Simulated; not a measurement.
# K2Cu4Se8Ta2, a composed functional: a self-consistent calculation at fixed positions

Program: an electronic-structure code (development build), plane waves with its own PAW datasets. The cell is strained, with displaced atoms. It was generated, and needn't be a real material.

## Input

Lengths are in Å, energies in eV and positions fractional. Keys for the starting density, mixing and convergence are left out.

```yaml
crystal:
  lattice:
    - [-7.260164, 0.057006, -0.137848]
    - [0.10183, -0.029576, 5.636668]
    - [-0.01913, 9.482318, 2.76914]
  atoms:
    - { symbol: K, position: [0.745764, 0.447299, 0.623103] }
    - { symbol: K, position: [0.242823, 0.064526, 0.373702] }
    - { symbol: Cu, position: [0.993783, 0.517767, 0.002388] }
    - { symbol: Cu, position: [0.504468, 0.535259, 0.005561] }
    - { symbol: Se, position: [0.757314, 0.024205, 0.419891] }
    - { symbol: Se, position: [0.251077, 0.461867, 0.578006] }
    - { symbol: Ta, position: [0.754957, 0.370953, 0.210643] }
    - { symbol: Ta, position: [0.23938, 0.604469, 0.792832] }
    - { symbol: Se, position: [0.003115, 0.852229, 0.774228] }
    - { symbol: Se, position: [0.002029, 0.611962, 0.217775] }
    - { symbol: Se, position: [0.513095, 0.839484, 0.776512] }
    - { symbol: Se, position: [0.490822, 0.660385, 0.22108] }
    - { symbol: Cu, position: [0.750439, 0.896399, 0.214901] }
    - { symbol: Cu, position: [0.25786, 0.125917, 0.786397] }
    - { symbol: Se, position: [0.754362, 0.24755, 0.018316] }
    - { symbol: Se, position: [0.256242, 0.264776, 0.974983] }
kpoints:
  mp_grid: { grid: [3, 4, 2], shift: [0.5, 0.5, 0.5] }
magnetization:
  spin_polarized: false
scf:
  occupations: { method: fermi_dirac }
  lower_state_search: "off"
hamiltonian:
  pseudopotentials: { kind: paw }
  xc: { exchange: rpbe, correlation: pbe }
basis:
  ecutwfc: 420
```

## Result

- Free energy: -93304.4982 eV per cell, -5831.5311 eV per atom (its zero depends on the PAW datasets)
- Energy extrapolated to zero smearing: -93304.4981 eV per cell
- Valence electrons: 248
- k-points at the start of the run: 12
- Spin: not polarised

Electrons near each atom are the smooth valence density's integral over a sphere (radii in Å: K 1.40, Cu 1.40, Se 1.40, Ta 1.40). The spheres may overlap, only waves up to 11 Å⁻¹ are summed, and the values aren't ionic charges.

| Atom | Electrons |
|---|---|
| K 1 | 7.82 |
| K 2 | 7.83 |
| Cu 3 | 19.00 |
| Cu 4 | 18.78 |
| Se 5 | 15.21 |
| Se 6 | 15.16 |
| Ta 7 | 11.86 |
| Ta 8 | 11.86 |
| Se 9 | 15.40 |
| Se 10 | 15.45 |
| Se 11 | 15.27 |
| Se 12 | 15.19 |
| Cu 13 | 18.98 |
| Cu 14 | 18.93 |
| Se 15 | 15.59 |
| Se 16 | 15.53 |

Long-wave Fourier components of the smooth valence density, as its integral over the cell times exp(-iG·r), in electrons:

| h k l | d, Å | Re | Im |
|---|---|---|---|
| 0 0 1 | 9.496 | 53.4 | -0.50 |
| 1 0 0 | 7.256 | 0.84 | 1.10 |
| 1 0 1 | 5.808 | 59.3 | -0.05 |
| 1 0 -1 | 5.724 | -60.2 | 1.81 |
| 0 1 0 | 5.416 | -26.7 | 8.29 |
| 0 1 1 | 5.386 | -26.5 | 2.58 |
| 0 0 2 | 4.748 | -23.2 | -1.46 |
| 1 -1 0 | 4.425 | 8.77 | 21.9 |
| 1 -1 -1 | 4.391 | -16.6 | -20.4 |
| 1 1 1 | 4.262 | 5.13 | -19.4 |
| 1 1 0 | 4.260 | -13.7 | 13.2 |
| 0 1 -1 | 4.229 | -40.2 | -14.7 |
| 0 1 2 | 4.188 | -37.6 | -13.7 |
| 1 0 2 | 4.000 | 19.9 | 1.49 |

This state isn't known to be the ground state.
